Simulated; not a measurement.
# Li8Cu4Sb, PBE: a self-consistent calculation at fixed positions

Program: an electronic-structure code (development build), plane waves with its own PAW datasets. The system is an isolated atom, molecule or cluster in a periodic box.

## Input

Lengths are in Å, energies in eV and positions fractional. Keys for the starting density, mixing and convergence are left out.

```yaml
crystal:
  lattice:
    - [15.239076, 0.0, 0.0]
    - [0.0, 13.580588, 0.0]
    - [0.0, 0.0, 14.991806]
  atoms:
    - { symbol: Li, position: [0.47084618, 0.574842034, 0.507226303] }
    - { symbol: Cu, position: [0.518730743, 0.537168602, 0.386372002], spin: 1 }
    - { symbol: Li, position: [0.418927439, 0.515162017, 0.305826957] }
    - { symbol: Sb, position: [0.570316806, 0.629724801, 0.599763195] }
    - { symbol: Cu, position: [0.408432985, 0.453920638, 0.557840105], spin: 1 }
    - { symbol: Li, position: [0.300864599, 0.442479678, 0.485384121] }
    - { symbol: Li, position: [0.479097152, 0.337606774, 0.564269886] }
    - { symbol: Li, position: [0.592595932, 0.662393226, 0.347361327] }
    - { symbol: Li, position: [0.591275804, 0.423500714, 0.387741236] }
    - { symbol: Cu, position: [0.699135401, 0.441691537, 0.477293543], spin: 1 }
    - { symbol: Cu, position: [0.577102162, 0.353786352, 0.644702238], spin: 1 }
    - { symbol: Li, position: [0.357929565, 0.49398035, 0.685934577] }
    - { symbol: Li, position: [0.570849204, 0.49602981, 0.694173043] }
kpoints:
  mp_grid: { grid: [1, 1, 1], shift: [0.0, 0.0, 0.0] }
magnetization:
  spin_polarized: true
scf:
  occupations: { method: gaussian, width: 0.0899 }
hamiltonian:
  pseudopotentials: { kind: paw }
  xc: pbe
total_charge: 1
basis:
  ecutwfc: 420
```

## Result

- Free energy: -34604.7821 eV per cell, -2661.9063 eV per atom (its zero depends on the PAW datasets)
- Energy extrapolated to zero smearing: -34604.7818 eV per cell
- Valence electrons: 114
- k-points at the start of the run: 1
- Spin: collinear
- Total spin moment of the cell: about 0.0 μB

Electrons near each atom are the smooth valence density's integral over a sphere (radii in Å: Li 1.40, Cu 1.40, Sb 1.40). The spheres may overlap, only waves up to 11 Å⁻¹ are summed, and the values aren't ionic charges. The spin moments are the program's own, from other spheres that don't overlap.

| Atom | Electrons | Spin moment, μB |
|---|---|---|
| Li 1 | 3.79 | 0.00 |
| Cu 2 | 18.60 | 0.01 |
| Li 3 | 2.89 | -0.01 |
| Sb 4 | 13.09 | 0.08 |
| Cu 5 | 18.59 | 0.01 |
| Li 6 | 2.88 | -0.01 |
| Li 7 | 3.69 | 0.00 |
| Li 8 | 2.53 | -0.03 |
| Li 9 | 3.37 | 0.00 |
| Cu 10 | 18.06 | 0.06 |
| Cu 11 | 18.31 | 0.00 |
| Li 12 | 2.53 | -0.03 |
| Li 13 | 3.08 | 0.01 |

Long-wave Fourier components of the smooth valence density, as its integral over the cell times exp(-iG·r), in electrons:

| h k l | d, Å | Re | Im |
|---|---|---|---|
| 1 0 0 | 15.239 | -88.3 | 22.4 |
| 0 0 1 | 14.992 | -89.0 | 14.9 |
| 0 1 0 | 13.581 | -93.8 | -13.0 |
| 1 0 1 | 10.687 | 65.4 | -30.6 |
| 1 0 -1 | 10.687 | 67.9 | -4.87 |
| 1 1 0 | 10.139 | 75.5 | -9.08 |
| 1 -1 0 | 10.139 | 67.7 | -21.8 |
| 0 1 1 | 10.065 | 85.7 | 3.44 |
| 0 1 -1 | 10.065 | 62.8 | 17.1 |
| 1 1 1 | 8.399 | -69.8 | 15.8 |
| 1 1 -1 | 8.399 | -45.0 | 1.54 |
| 1 -1 1 | 8.399 | -42.8 | 21.4 |
| 1 -1 -1 | 8.399 | -61.1 | 12.9 |
| 2 0 0 | 7.620 | 37.5 | -22.8 |

This state isn't known to be the ground state.
